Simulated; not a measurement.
# Cl12Ir4, PBE: a self-consistent calculation at fixed positions

Program: an electronic-structure code (development build), plane waves with its own PAW datasets. The cell matches entry 1534192 of the Crystallography Open Database, at 0.997 times its volume per atom.

## Input

Lengths are in Å, energies in eV and positions fractional. Keys for the starting density, mixing and convergence are left out.

```yaml
crystal:
  lattice:
    - [-3.471251, 4.899709, 0.0]
    - [3.471251, 0.0, 10.398771]
    - [3.471251, 4.899709, 0.0]
  atoms:
    - { symbol: Cl, position: [0.2784, 0.0746, 0.4476] }
    - { symbol: Cl, position: [0.7962, 0.0746, 0.9778] }
    - { symbol: Cl, position: [0.9778, 0.4254, 0.7962] }
    - { symbol: Cl, position: [0.4476, 0.4254, 0.2784] }
    - { symbol: Cl, position: [0.7216, 0.9254, 0.5524] }
    - { symbol: Cl, position: [0.2038, 0.9254, 0.0222] }
    - { symbol: Cl, position: [0.0222, 0.5746, 0.2038] }
    - { symbol: Cl, position: [0.5524, 0.5746, 0.7216] }
    - { symbol: Ir, position: [0.04164, 0.08328, 0.20836] }
    - { symbol: Ir, position: [0.20836, 0.41672, 0.04164] }
    - { symbol: Ir, position: [0.95836, 0.91672, 0.79164] }
    - { symbol: Ir, position: [0.79164, 0.58328, 0.95836] }
    - { symbol: Cl, position: [0.3445, 0.25, 0.9055] }
    - { symbol: Cl, position: [0.9055, 0.25, 0.3445] }
    - { symbol: Cl, position: [0.6555, 0.75, 0.0945] }
    - { symbol: Cl, position: [0.0945, 0.75, 0.6555] }
kpoints:
  mp_grid: { grid: [4, 2, 4], shift: [0.0, 0.5, 0.0] }
magnetization:
  spin_polarized: false
scf:
  occupations: { method: fermi_dirac }
  lower_state_search: "off"
hamiltonian:
  pseudopotentials: { kind: paw }
  xc: pbe
basis:
  ecutwfc: 420
```

## Result

- Free energy: -60702.6085 eV per cell, -3793.9130 eV per atom (its zero depends on the PAW datasets)
- Energy extrapolated to zero smearing: -60702.6083 eV per cell
- Valence electrons: 152
- k-points at the start of the run: 10
- Spin: not polarised

Electrons near each atom are the smooth valence density's integral over a sphere (radii in Å: Cl 1.28, Ir 1.40). The spheres may overlap, only waves up to 11 Å⁻¹ are summed, and the values aren't ionic charges.

| Atom | Electrons |
|---|---|
| Cl 1 | 6.29 |
| Cl 2 | 6.29 |
| Cl 3 | 6.29 |
| Cl 4 | 6.29 |
| Cl 5 | 6.29 |
| Cl 6 | 6.29 |
| Cl 7 | 6.29 |
| Cl 8 | 6.29 |
| Ir 9 | 16.15 |
| Ir 10 | 16.15 |
| Ir 11 | 16.15 |
| Ir 12 | 16.15 |
| Cl 13 | 6.35 |
| Cl 14 | 6.35 |
| Cl 15 | 6.35 |
| Cl 16 | 6.35 |

Long-wave Fourier components of the smooth valence density, as its integral over the cell times exp(-iG·r), in electrons:

| h k l | d, Å | Re | Im |
|---|---|---|---|
| 0 0 1 | 5.466 | 39.4 | 0.00 |
| 0 1 1 | 5.466 | -39.4 | 0.00 |
| 1 0 0 | 5.466 | 39.4 | 0.00 |
| 1 -1 0 | 5.466 | 39.4 | 0.00 |
| 0 2 0 | 5.199 | 31.8 | 0.00 |
| 1 1 1 | 4.432 | -27.9 | 0.00 |
| 1 -1 1 | 4.432 | 27.9 | 0.00 |
| 0 1 -1 | 4.387 | 3.01 | 0.00 |
| 0 2 1 | 4.387 | -3.01 | 0.00 |
| 1 1 0 | 4.387 | -3.01 | 0.00 |
| 1 -2 0 | 4.387 | -3.01 | 0.00 |
| 0 2 -1 | 3.353 | 26.1 | 0.00 |
| 0 3 1 | 3.353 | -26.1 | 0.00 |
| 1 2 0 | 3.353 | 26.1 | 0.00 |

This state isn't known to be the ground state.
